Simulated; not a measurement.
# H2Pt2Si4, PBE with spin-orbit coupling: a self-consistent calculation at fixed positions

Program: an electronic-structure code (development build), plane waves with its own PAW datasets. The cell is a known structure type with other elements put in, at an estimated volume. It was generated, and needn't be a real material.

## Input

Lengths are in Å, energies in eV and positions fractional. Keys for the starting density, mixing and convergence are left out.

```yaml
crystal:
  lattice:
    - [3.751232, 0.0, 0.0]
    - [1.875616, -7.312627, 0.0]
    - [0.0, 0.0, -3.707491]
  atoms:
    - { symbol: H, position: [0.107, 0.786, 0.75] }
    - { symbol: H, position: [0.893, 0.214, 0.25] }
    - { symbol: Pt, position: [0.316, 0.368, 0.75] }
    - { symbol: Pt, position: [0.684, 0.632, 0.25] }
    - { symbol: Si, position: [0.749, 0.502, 0.75] }
    - { symbol: Si, position: [0.251, 0.498, 0.25] }
    - { symbol: Si, position: [0.457, 0.086, 0.75] }
    - { symbol: Si, position: [0.543, 0.914, 0.25] }
kpoints:
  mp_grid: { grid: [5, 3, 5], shift: [0.0, 0.0, 0.5] }
magnetization:
  noncollinear: true
  spin_orbit: true
scf:
  occupations: { method: fermi_dirac }
hamiltonian:
  pseudopotentials: { kind: paw_fr }
  xc: pbe
basis:
  ecutwfc: 420
```

## Result

- Free energy: -27678.7389 eV per cell, -3459.8424 eV per atom (its zero depends on the PAW datasets)
- Energy extrapolated to zero smearing: -27678.6906 eV per cell
- Valence electrons: 54
- k-points at the start of the run: 24
- Spin: spinor wavefunctions, with every site's spin moment under 0.01 μB

Electrons near each atom are the smooth valence density's integral over a sphere (radii in Å: H 0.66, Pt 1.40, Si 1.40). The spheres may overlap, only waves up to 11 Å⁻¹ are summed, and the values aren't ionic charges.

| Atom | Electrons |
|---|---|
| H 1 | 0.49 |
| H 2 | 0.49 |
| Pt 3 | 18.39 |
| Pt 4 | 18.39 |
| Si 5 | 5.86 |
| Si 6 | 5.86 |
| Si 7 | 4.06 |
| Si 8 | 4.06 |

Long-wave Fourier components of the smooth valence density, as its integral over the cell times exp(-iG·r), in electrons:

| h k l | d, Å | Re | Im |
|---|---|---|---|
| 0 1 0 | 7.313 | -22.6 | 0.00 |
| 0 2 0 | 3.656 | 1.38 | 0.00 |
| 1 0 0 | 3.634 | -12.2 | 0.00 |
| 1 1 0 | 3.634 | -12.2 | 0.00 |
| 0 1 1 | 3.307 | 17.3 | 0.00 |
| 0 1 -1 | 3.307 | -17.3 | 0.00 |
| 1 2 0 | 2.973 | 18.4 | 0.00 |
| 1 -1 0 | 2.973 | 18.4 | 0.00 |
| 0 2 1 | 2.603 | -18.1 | 0.00 |
| 0 2 -1 | 2.603 | 18.1 | 0.00 |
| 1 0 1 | 2.595 | 16.8 | 0.00 |
| 1 0 -1 | 2.595 | -16.8 | 0.00 |
| 1 1 1 | 2.595 | -16.8 | 0.00 |
| 1 1 -1 | 2.595 | 16.8 | 0.00 |

This state isn't known to be the ground state.
